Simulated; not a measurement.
# Ca4Cd2In2, a composed functional: a self-consistent calculation at fixed positions

Program: an electronic-structure code (development build), plane waves with its own PAW datasets. The cell is a known structure type with other elements put in, then strained and with its atoms displaced. It was generated, and needn't be a real material.

## Input

Lengths are in Å, energies in eV and positions fractional. Keys for the starting density, mixing and convergence are left out.

```yaml
crystal:
  lattice:
    - [5.127023, -0.000593, -0.228668]
    - [-2.564025, 4.479195, 0.155893]
    - [-0.463339, 0.097236, 10.312966]
  atoms:
    - { symbol: Ca, position: [0.327645, 0.646063, 0.428623] }
    - { symbol: Ca, position: [0.647321, 0.312324, 0.921862] }
    - { symbol: Ca, position: [0.377788, 0.652098, 0.073176] }
    - { symbol: Ca, position: [0.618992, 0.264861, 0.569569] }
    - { symbol: Cd, position: [0.024038, 0.992012, 0.263955] }
    - { symbol: Cd, position: [0.041801, 0.014412, 0.754012] }
    - { symbol: In, position: [0.292683, 0.658231, 0.678887] }
    - { symbol: In, position: [0.722277, 0.322776, 0.245229] }
kpoints:
  mp_grid: { grid: [3, 3, 1], shift: [0, 0, 0] }
magnetization:
  spin_polarized: false
scf:
  occupations: { method: fermi_dirac }
hamiltonian:
  pseudopotentials: { kind: paw }
  xc: { exchange: pbesol, correlation: pbesol, exx: { coeff: 0.193 } }
basis:
  ecutwfc: 420
```

## Result

The hybrid ran on the mesh above. Its free energy and density were then corrected to a 4×4×2 mesh, by adding the change that a PBEsol run showed between the two meshes.

- Free energy: -34689.5707 eV per cell, -4336.1963 eV per atom (its zero depends on the PAW datasets)
- Valence electrons: 106
- k-points at the start of the run: 5
- Spin: not polarised

Electrons near each atom are the smooth valence density's integral over a sphere (radii in Å: Ca 1.40, Cd 1.40, In 1.40). The spheres may overlap, only waves up to 11 Å⁻¹ are summed, and the values aren't ionic charges.

| Atom | Electrons |
|---|---|
| Ca 1 | 8.54 |
| Ca 2 | 8.36 |
| Ca 3 | 8.35 |
| Ca 4 | 8.46 |
| Cd 5 | 18.71 |
| Cd 6 | 18.70 |
| In 7 | 11.63 |
| In 8 | 11.52 |

Long-wave Fourier components of the smooth valence density, as its integral over the cell times exp(-iG·r), in electrons:

| h k l | d, Å | Re | Im |
|---|---|---|---|
| 0 0 1 | 10.281 | -6.47 | -0.96 |
| 0 0 2 | 5.140 | -32.6 | -4.71 |
| 0 1 0 | 4.478 | 11.2 | -3.49 |
| 1 0 0 | 4.441 | 9.69 | -7.27 |
| 1 -1 0 | 4.438 | 5.56 | -2.83 |
| 1 -1 -1 | 4.209 | 5.84 | -3.42 |
| 1 0 -1 | 4.183 | -10.8 | 7.77 |
| 0 1 1 | 4.134 | -3.15 | -1.53 |
| 0 1 -1 | 4.078 | 2.44 | -4.81 |
| 1 0 1 | 3.979 | 9.45 | 4.68 |
| 1 -1 1 | 3.951 | 2.25 | -2.46 |
| 1 -1 -2 | 3.513 | -31.2 | 0.42 |
| 1 0 -2 | 3.481 | -29.7 | -4.69 |
| 0 0 3 | 3.427 | 8.91 | 6.09 |

This state isn't known to be the ground state.
